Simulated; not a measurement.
# YbIn5Co, PBE +U: a self-consistent calculation at fixed positions

Program: an electronic-structure code (development build), plane waves with its own PAW datasets. The cell is strained, with displaced atoms. It was generated, and needn't be a real material.

## Input

Lengths are in Å, energies in eV and positions fractional. Keys for the starting density, mixing and convergence are left out.

```yaml
crystal:
  lattice:
    - [4.346458, 0.010913, 0.058439]
    - [0.010913, 4.433747, 0.04298]
    - [0.095278, 0.070074, 7.211968]
  atoms:
    - { symbol: Yb, position: [0.996737, 0.017523, 0.996678] }
    - { symbol: In, position: [0.468848, 0.456141, 0.020135] }
    - { symbol: In, position: [0.490715, 0.009158, 0.335186] }
    - { symbol: In, position: [0.994055, 0.490457, 0.32608] }
    - { symbol: In, position: [0.48303, 0.019405, 0.679153] }
    - { symbol: In, position: [0.024104, 0.513123, 0.687479] }
    - { symbol: Co, position: [0.990531, 0.966764, 0.479611] }
kpoints:
  mp_grid: { grid: [4, 4, 3], shift: [0.0, 0.5, 0.0] }
magnetization:
  spin_polarized: false
scf:
  occupations: { method: fermi_dirac }
hamiltonian:
  pseudopotentials: { kind: paw }
  xc: pbe
  hubbard:
    projectors: all-electron-ortho-atomic
    sites:
      - { species: Co, l: d, u: 3.43, j: 1.0 }
      - { species: Yb, l: f, u: 6.03, j: 0.61 }
basis:
  ecutwfc: 420
```

## Result

- Free energy: -46907.4190 eV per cell, -6701.0599 eV per atom (its zero depends on the PAW datasets)
- Energy extrapolated to zero smearing: -46907.3731 eV per cell
- Valence electrons: 106
- k-points at the start of the run: 24
- Spin: not polarised

Electrons near each atom are the smooth valence density's integral over a sphere (radii in Å: Yb 1.40, In 1.40, Co 1.39). The spheres may overlap, only waves up to 11 Å⁻¹ are summed, and the values aren't ionic charges.

| Atom | Electrons |
|---|---|
| Yb 1 | 22.28 |
| In 2 | 11.60 |
| In 3 | 11.85 |
| In 4 | 11.77 |
| In 5 | 11.75 |
| In 6 | 11.70 |
| Co 7 | 17.26 |

Eigenvalues of the Hubbard occupation matrices (for one spin):

- Yb 1 4f: 0.98 0.99 0.99 0.99 0.99 0.99 0.99
- Co 7 3d: 0.78 0.80 0.80 0.87 0.88

Long-wave Fourier components of the smooth valence density, as its integral over the cell times exp(-iG·r), in electrons:

| h k l | d, Å | Re | Im |
|---|---|---|---|
| 0 0 1 | 7.209 | -2.98 | -2.15 |
| 0 1 0 | 4.433 | 24.7 | -3.32 |
| 1 0 0 | 4.345 | 24.8 | -3.33 |
| 0 1 1 | 3.809 | -5.24 | -7.01 |
| 1 0 1 | 3.766 | -1.45 | -1.59 |
| 0 1 -1 | 3.744 | -4.18 | -6.42 |
| 1 0 -1 | 3.679 | -5.06 | -0.71 |
| 0 0 2 | 3.604 | 19.2 | 3.95 |
| 1 1 0 | 3.110 | 5.20 | 6.62 |
| 1 -1 0 | 3.096 | 6.32 | -2.31 |
| 1 1 1 | 2.890 | 22.1 | -4.27 |
| 1 -1 1 | 2.850 | 23.7 | 1.65 |
| 1 -1 -1 | 2.839 | 23.4 | 6.77 |
| 0 1 2 | 2.824 | 21.4 | 4.85 |

This state isn't known to be the ground state.
